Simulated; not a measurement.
# SmAl2B2, PBE: a self-consistent calculation at fixed positions

Program: an electronic-structure code (development build), plane waves with its own PAW datasets. The cell is a known structure type with other elements put in, then strained and with its atoms displaced. It was generated, and needn't be a real material.

## Input

Lengths are in Å, energies in eV and positions fractional. Keys for the starting density, mixing and convergence are left out.

```yaml
crystal:
  lattice:
    - [3.999106, 0.113302, -0.012433]
    - [-1.901431, 3.308101, 0.035344]
    - [-0.019892, 0.053813, 6.173517]
  atoms:
    - { symbol: Sm, position: [0.964886, 0.008612, 0.014253] }
    - { symbol: Al, position: [0.313296, 0.72985, 0.653214] }
    - { symbol: Al, position: [0.695362, 0.373764, 0.37473] }
    - { symbol: B, position: [0.320385, 0.65706, 0.262689] }
    - { symbol: B, position: [0.63152, 0.373537, 0.694526] }
kpoints:
  mp_grid: { grid: [5, 5, 3], shift: [0.5, 0.0, 0.5] }
magnetization:
  spin_polarized: false
scf:
  occupations: { method: fermi_dirac }
  lower_state_search: "off"
hamiltonian:
  pseudopotentials: { kind: paw }
  xc: pbe
basis:
  ecutwfc: 420
```

## Result

- Free energy: -9626.9746 eV per cell, -1925.3949 eV per atom (its zero depends on the PAW datasets)
- Energy extrapolated to zero smearing: -9626.6013 eV per cell
- Valence electrons: 28
- k-points at the start of the run: 38
- Spin: not polarised

Electrons near each atom are the smooth valence density's integral over a sphere (radii in Å: Sm 1.40, Al 1.40, B 1.15). The spheres may overlap, only waves up to 11 Å⁻¹ are summed, and the values aren't ionic charges.

| Atom | Electrons |
|---|---|
| Sm 1 | 13.70 |
| Al 2 | 2.25 |
| Al 3 | 2.42 |
| B 4 | 2.62 |
| B 5 | 2.79 |

Long-wave Fourier components of the smooth valence density, as its integral over the cell times exp(-iG·r), in electrons:

| h k l | d, Å | Re | Im |
|---|---|---|---|
| 0 0 1 | 6.173 | 9.72 | -1.10 |
| 1 0 0 | 3.524 | 7.02 | 1.94 |
| 0 1 0 | 3.360 | 6.76 | -0.15 |
| 1 -1 0 | 3.350 | 7.24 | 1.98 |
| 0 0 2 | 3.086 | 5.92 | -2.35 |
| 1 0 1 | 3.064 | 7.79 | 0.36 |
| 1 0 -1 | 3.056 | 10.6 | 2.68 |
| 0 1 1 | 2.973 | 10.6 | -0.91 |
| 1 -1 -1 | 2.963 | 6.36 | 3.19 |
| 0 1 -1 | 2.930 | 7.59 | 0.56 |
| 1 -1 1 | 2.926 | 10.7 | 2.60 |
| 1 0 2 | 2.325 | 7.61 | 0.88 |
| 1 0 -2 | 2.318 | 6.17 | 2.44 |
| 0 1 2 | 2.293 | 6.52 | -1.44 |

This state isn't known to be the ground state.
